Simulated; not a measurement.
# W, a composed functional: a self-consistent calculation at fixed positions

Program: an electronic-structure code (development build), plane waves with its own PAW datasets. The cell matches entry 9006490 of the Crystallography Open Database, at 1.013 times its volume per atom.

## Input

Lengths are in Å, energies in eV and positions fractional. Keys for the starting density, mixing and convergence are left out.

```yaml
crystal:
  lattice:
    - [-1.5953845, 1.5953845, 1.5953845]
    - [1.5953845, -1.5953845, 1.5953845]
    - [1.5953845, 1.5953845, -1.5953845]
  atoms:
    - { symbol: W, position: [0.0, 0.0, 0.0], spin: 1.0 }
kpoints:
  mp_grid: { grid: [5, 5, 5], shift: [0, 0, 0] }
magnetization:
  spin_polarized: true
scf:
  occupations: { method: fermi_dirac }
hamiltonian:
  pseudopotentials: { kind: paw }
  xc:
    exchange: pbe
    correlation: pbe
    exx: { coeff: 0.259, omega: 0.312 }
basis:
  ecutwfc: 420
```

## Result

The hybrid ran on the mesh above. Its free energy and density were then corrected to a 8×8×8 mesh, by adding the change that a PBE run showed between the two meshes.

- Free energy: -10385.7993 eV per cell, -10385.7993 eV per atom (its zero depends on the PAW datasets)
- Valence electrons: 14
- k-points at the start of the run: 10
- Spin: collinear, with every site's spin moment under 0.01 μB

Electrons near each atom are the smooth valence density's integral over a sphere (radii in Å: W 1.40). The spheres may overlap, only waves up to 11 Å⁻¹ are summed, and the values aren't ionic charges.

| Atom | Electrons |
|---|---|
| W 1 | 12.58 |

Long-wave Fourier components of the smooth valence density, as its integral over the cell times exp(-iG·r), in electrons:

| h k l | d, Å | Re | Im |
|---|---|---|---|
| 0 0 1 | 2.256 | 4.81 | 0.00 |
| 0 1 0 | 2.256 | 4.81 | 0.00 |
| 0 1 -1 | 2.256 | 4.81 | 0.00 |
| 1 0 0 | 2.256 | 4.81 | 0.00 |
| 1 0 -1 | 2.256 | 4.81 | 0.00 |
| 1 -1 0 | 2.256 | 4.81 | 0.00 |
| 1 1 -1 | 1.595 | 2.16 | 0.00 |
| 1 -1 1 | 1.595 | 2.16 | 0.00 |
| 1 -1 -1 | 1.595 | 2.16 | 0.00 |
| 0 1 1 | 1.303 | 1.05 | 0.00 |
| 0 1 -2 | 1.303 | 1.05 | 0.00 |
| 0 2 -1 | 1.303 | 1.05 | 0.00 |
| 1 0 1 | 1.303 | 1.05 | 0.00 |
| 1 0 -2 | 1.303 | 1.05 | 0.00 |

This state isn't known to be the ground state.
